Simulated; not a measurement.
# Nb4Pt4Si4, PBEsol with spin-orbit coupling: a self-consistent calculation at fixed positions

Program: an electronic-structure code (development build), plane waves with its own PAW datasets. The cell is strained, with displaced atoms. It was generated, and needn't be a real material.

## Input

Lengths are in Å, energies in eV and positions fractional. Keys for the starting density, mixing and convergence are left out.

```yaml
crystal:
  lattice:
    - [6.381093, 0.003711, -0.046732]
    - [0.00221, 3.828541, -0.064168]
    - [-0.05362, -0.123662, 7.334268]
  atoms:
    - { symbol: Nb, position: [0.034207, 0.250613, 0.17397] }
    - { symbol: Nb, position: [0.474959, 0.762364, 0.672849] }
    - { symbol: Nb, position: [0.523353, 0.252034, 0.340193] }
    - { symbol: Nb, position: [0.976294, 0.756184, 0.834337] }
    - { symbol: Pt, position: [0.161792, 0.270285, 0.568343] }
    - { symbol: Pt, position: [0.348856, 0.768558, 0.058686] }
    - { symbol: Pt, position: [0.654061, 0.261863, 0.946295] }
    - { symbol: Pt, position: [0.858801, 0.750783, 0.440853] }
    - { symbol: Si, position: [0.764983, 0.259969, 0.628108] }
    - { symbol: Si, position: [0.737038, 0.76246, 0.132998] }
    - { symbol: Si, position: [0.274536, 0.258183, 0.866903] }
    - { symbol: Si, position: [0.225857, 0.742242, 0.367841] }
kpoints:
  mp_grid: { grid: [3, 5, 3], shift: [0.0, 0.5, 0.0] }
magnetization:
  noncollinear: true
  spin_orbit: true
scf:
  occupations: { method: methfessel_paxton, width: 0.037 }
hamiltonian:
  pseudopotentials: { kind: paw_fr }
  xc: pbesol
basis:
  ecutwfc: 420
```

## Result

- Free energy: -70152.8088 eV per cell, -5846.0674 eV per atom (its zero depends on the PAW datasets)
- Energy extrapolated to zero smearing: -70152.8087 eV per cell
- Valence electrons: 140
- k-points at the start of the run: 23
- Spin: spinor wavefunctions, with every site's spin moment under 0.01 μB

Electrons near each atom are the smooth valence density's integral over a sphere (radii in Å: Nb 1.40, Pt 1.40, Si 1.40). The spheres may overlap, only waves up to 11 Å⁻¹ are summed, and the values aren't ionic charges.

| Atom | Electrons |
|---|---|
| Nb 1 | 11.41 |
| Nb 2 | 11.41 |
| Nb 3 | 11.38 |
| Nb 4 | 11.37 |
| Pt 5 | 17.43 |
| Pt 6 | 17.39 |
| Pt 7 | 17.38 |
| Pt 8 | 17.41 |
| Si 9 | 4.04 |
| Si 10 | 4.10 |
| Si 11 | 4.23 |
| Si 12 | 4.16 |

Long-wave Fourier components of the smooth valence density, as its integral over the cell times exp(-iG·r), in electrons:

| h k l | d, Å | Re | Im |
|---|---|---|---|
| 0 0 1 | 7.331 | 0.06 | 0.52 |
| 1 0 0 | 6.381 | 0.05 | -1.82 |
| 1 0 -1 | 4.848 | -13.4 | 1.30 |
| 1 0 1 | 4.778 | -12.3 | 0.09 |
| 0 1 0 | 3.827 | -0.35 | 0.01 |
| 0 0 2 | 3.665 | 19.5 | -0.51 |
| 0 1 -1 | 3.440 | 6.70 | 1.14 |
| 0 1 1 | 3.347 | -2.89 | -0.34 |
| 1 1 0 | 3.283 | -1.61 | 1.04 |
| 1 -1 0 | 3.281 | -0.96 | -1.85 |
| 1 0 -2 | 3.199 | 23.3 | 0.68 |
| 2 0 0 | 3.190 | 7.05 | 0.41 |
| 1 0 2 | 3.158 | -25.7 | 1.90 |
| 1 1 -1 | 3.038 | 28.5 | -3.37 |

This state isn't known to be the ground state.
